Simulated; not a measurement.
# Ni3Si, a composed functional: a self-consistent calculation at fixed positions

Program: an electronic-structure code (development build), plane waves with its own PAW datasets. The cell matches entry 1537795 of the Crystallography Open Database, at 1.017 times its volume per atom.

## Input

Lengths are in Å, energies in eV and positions fractional. Keys for the starting density, mixing and convergence are left out.

```yaml
crystal:
  lattice:
    - [3.571208, 0.0, 0.0]
    - [0.0, 3.571208, 0.0]
    - [0.0, 0.0, 3.571208]
  atoms:
    - { symbol: Ni, position: [0.0, 0.5, 0.5] }
    - { symbol: Ni, position: [0.5, 0.0, 0.5] }
    - { symbol: Ni, position: [0.5, 0.5, 0.0] }
    - { symbol: Si, position: [0.0, 0.0, 0.0] }
kpoints:
  mp_grid: { grid: [3, 3, 3], shift: [0, 0, 0] }
magnetization:
  spin_polarized: false
scf:
  occupations: { method: fermi_dirac }
hamiltonian:
  pseudopotentials: { kind: paw }
  xc: { preset: r2scan0, exx: 0.132 }
basis:
  ecutwfc: 500
```

## Result

The hybrid ran on the mesh above. Its free energy and density were then corrected to a 5×5×5 mesh, by adding the change that an r2SCAN run showed between the two meshes.

- Free energy: -18171.1411 eV per cell, -4542.7853 eV per atom (its zero depends on the PAW datasets)
- Valence electrons: 58
- k-points at the start of the run: 4
- Spin: not polarised

Electrons near each atom are the smooth valence density's integral over a sphere (radii in Å: Ni 1.38, Si 1.40). The spheres may overlap, only waves up to 11 Å⁻¹ are summed, and the values aren't ionic charges.

| Atom | Electrons |
|---|---|
| Ni 1 | 17.99 |
| Ni 2 | 17.99 |
| Ni 3 | 17.99 |
| Si 4 | 3.56 |

Long-wave Fourier components of the smooth valence density, as its integral over the cell times exp(-iG·r), in electrons:

| h k l | d, Å | Re | Im |
|---|---|---|---|
| 0 0 1 | 3.571 | -13.2 | 0.00 |
| 0 1 0 | 3.571 | -13.2 | 0.00 |
| 1 0 0 | 3.571 | -13.2 | 0.00 |
| 0 1 1 | 2.525 | -11.9 | 0.00 |
| 0 1 -1 | 2.525 | -11.9 | 0.00 |
| 1 0 1 | 2.525 | -11.9 | 0.00 |
| 1 0 -1 | 2.525 | -11.9 | 0.00 |
| 1 1 0 | 2.525 | -11.9 | 0.00 |
| 1 -1 0 | 2.525 | -11.9 | 0.00 |
| 1 1 1 | 2.062 | 32.3 | 0.00 |
| 1 1 -1 | 2.062 | 32.3 | 0.00 |
| 1 -1 1 | 2.062 | 32.3 | 0.00 |
| 1 -1 -1 | 2.062 | 32.3 | 0.00 |
| 0 0 2 | 1.786 | 28.3 | 0.00 |

This state isn't known to be the ground state.
